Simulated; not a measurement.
# CsN, a composed functional: a self-consistent calculation at fixed positions

Program: an electronic-structure code (development build), plane waves with its own PAW datasets. The cell is a known structure type with other elements put in, then strained and with its atoms displaced. It was generated, and needn't be a real material.

## Input

Lengths are in Å, energies in eV and positions fractional. Keys for the starting density, mixing and convergence are left out.

```yaml
crystal:
  lattice:
    - [-0.069394, 3.042273, 2.864333]
    - [2.970088, -0.035538, 2.830477]
    - [2.894105, 2.932434, 0.040446]
  atoms:
    - { symbol: Cs, position: [0.030041, 0.039334, 0.935655] }
    - { symbol: "N", position: [0.50173, 0.542426, 0.475034] }
kpoints:
  mp_grid: { grid: [3, 3, 4], shift: [0, 0, 0] }
magnetization:
  spin_polarized: false
scf:
  occupations: { method: fermi_dirac, width: 0.0712 }
hamiltonian:
  pseudopotentials: { kind: paw }
  xc:
    exchange: pbe
    correlation: pbe
    exx: { coeff: 0.153, omega: 0.291 }
basis:
  ecutwfc: 420
```

## Result

The hybrid ran on the mesh above. Its free energy and density were then corrected to a 5×5×6 mesh, by adding the change that a PBE run showed between the two meshes.

- Free energy: -6053.3990 eV per cell, -3026.6995 eV per atom (its zero depends on the PAW datasets)
- Valence electrons: 14
- k-points at the start of the run: 19
- Spin: not polarised

Electrons near each atom are the smooth valence density's integral over a sphere (radii in Å: Cs 1.40, N 1.02). The spheres may overlap, only waves up to 11 Å⁻¹ are summed, and the values aren't ionic charges.

| Atom | Electrons |
|---|---|
| Cs 1 | 6.69 |
| N 2 | 4.35 |

Long-wave Fourier components of the smooth valence density, as its integral over the cell times exp(-iG·r), in electrons:

| h k l | d, Å | Re | Im |
|---|---|---|---|
| 1 0 0 | 3.462 | 0.00 | -0.67 |
| 0 1 0 | 3.409 | 0.03 | 0.06 |
| 1 1 1 | 3.361 | 0.00 | 0.32 |
| 0 0 1 | 3.298 | -0.31 | 0.82 |
| 1 0 1 | 3.002 | 6.19 | 1.12 |
| 0 1 1 | 2.964 | 6.16 | 0.09 |
| 1 1 0 | 2.826 | 5.50 | -1.99 |
| 1 -1 0 | 2.162 | 3.06 | 0.61 |
| 2 1 1 | 2.085 | 2.84 | -0.44 |
| 1 1 2 | 2.060 | 2.64 | 0.33 |
| 1 2 1 | 2.049 | 2.57 | -0.97 |
| 1 0 -1 | 2.042 | 2.57 | -0.71 |
| 0 1 -1 | 2.032 | 2.34 | -1.21 |
| 2 0 1 | 1.835 | -1.30 | -0.19 |

This state isn't known to be the ground state.
